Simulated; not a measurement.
# O6NiMoNb2, LDA with spin-orbit coupling: a self-consistent calculation at fixed positions

Program: an electronic-structure code (development build), plane waves with its own PAW datasets. The cell is a known structure type with other elements put in, at an estimated volume. It was generated, and needn't be a real material.

## Input

Lengths are in Å, energies in eV and positions fractional. Keys for the starting density, mixing and convergence are left out.

```yaml
crystal:
  lattice:
    - [0.0, 5.105218, 0.0]
    - [5.105218, 0.0, 0.0]
    - [2.552609, 2.552609, -3.631784]
  atoms:
    - { symbol: O, position: [0.2426, 0.2426, 0.5148] }
    - { symbol: O, position: [0.7574, 0.7574, 0.4852] }
    - { symbol: Ni, position: [0.5, 0.5, 0.0] }
    - { symbol: Mo, position: [0.0, 0.0, 0.0] }
    - { symbol: Nb, position: [0.75, 0.25, 0.5] }
    - { symbol: Nb, position: [0.25, 0.75, 0.5] }
    - { symbol: O, position: [0.2187, 0.2689, 0.0] }
    - { symbol: O, position: [0.2689, 0.7813, 0.0] }
    - { symbol: O, position: [0.7813, 0.7311, 0.0] }
    - { symbol: O, position: [0.7311, 0.2187, 0.0] }
kpoints:
  mp_grid: { grid: [4, 4, 5], shift: [0.5, 0.5, 0.0] }
magnetization:
  noncollinear: true
  spin_orbit: true
scf:
  occupations: { method: fermi_dirac }
hamiltonian:
  pseudopotentials: { kind: paw_fr }
  xc: lda
basis:
  ecutwfc: 420
```

## Result

- Free energy: -22827.8221 eV per cell, -2282.7822 eV per atom (its zero depends on the PAW datasets)
- Energy extrapolated to zero smearing: -22827.6377 eV per cell
- Valence electrons: 94
- k-points at the start of the run: 40
- Spin: spinor wavefunctions, with every site's spin moment under 0.01 μB

Electrons near each atom are the smooth valence density's integral over a sphere (radii in Å: O 0.95, Ni 1.38, Mo 1.40, Nb 1.40). The spheres may overlap, only waves up to 11 Å⁻¹ are summed, and the values aren't ionic charges.

| Atom | Electrons |
|---|---|
| O 1 | 5.87 |
| O 2 | 5.87 |
| Ni 3 | 19.47 |
| Mo 4 | 16.16 |
| Nb 5 | 11.11 |
| Nb 6 | 11.11 |
| O 7 | 5.88 |
| O 8 | 5.88 |
| O 9 | 5.88 |
| O 10 | 5.88 |

Long-wave Fourier components of the smooth valence density, as its integral over the cell times exp(-iG·r), in electrons:

| h k l | d, Å | Re | Im |
|---|---|---|---|
| 0 1 0 | 4.177 | -4.11 | 0.00 |
| 0 1 1 | 4.177 | -4.11 | 0.00 |
| 1 0 0 | 4.177 | -4.11 | 0.00 |
| 1 0 1 | 4.177 | -4.11 | 0.00 |
| 0 0 1 | 3.632 | 17.3 | 0.00 |
| 1 1 1 | 3.610 | 16.9 | 0.00 |
| 1 -1 0 | 3.610 | 16.9 | 0.00 |
| 1 1 0 | 2.560 | 21.8 | 0.00 |
| 1 1 2 | 2.560 | 21.8 | 0.00 |
| 1 -1 1 | 2.560 | 21.8 | 0.00 |
| 1 -1 -1 | 2.560 | 21.8 | 0.00 |
| 0 2 1 | 2.553 | 22.8 | 0.00 |
| 2 0 1 | 2.553 | 22.8 | 0.00 |
| 0 1 2 | 2.188 | -6.56 | 0.00 |

A later search on this cell and these settings reached a lower state, so the state above isn't the ground state.
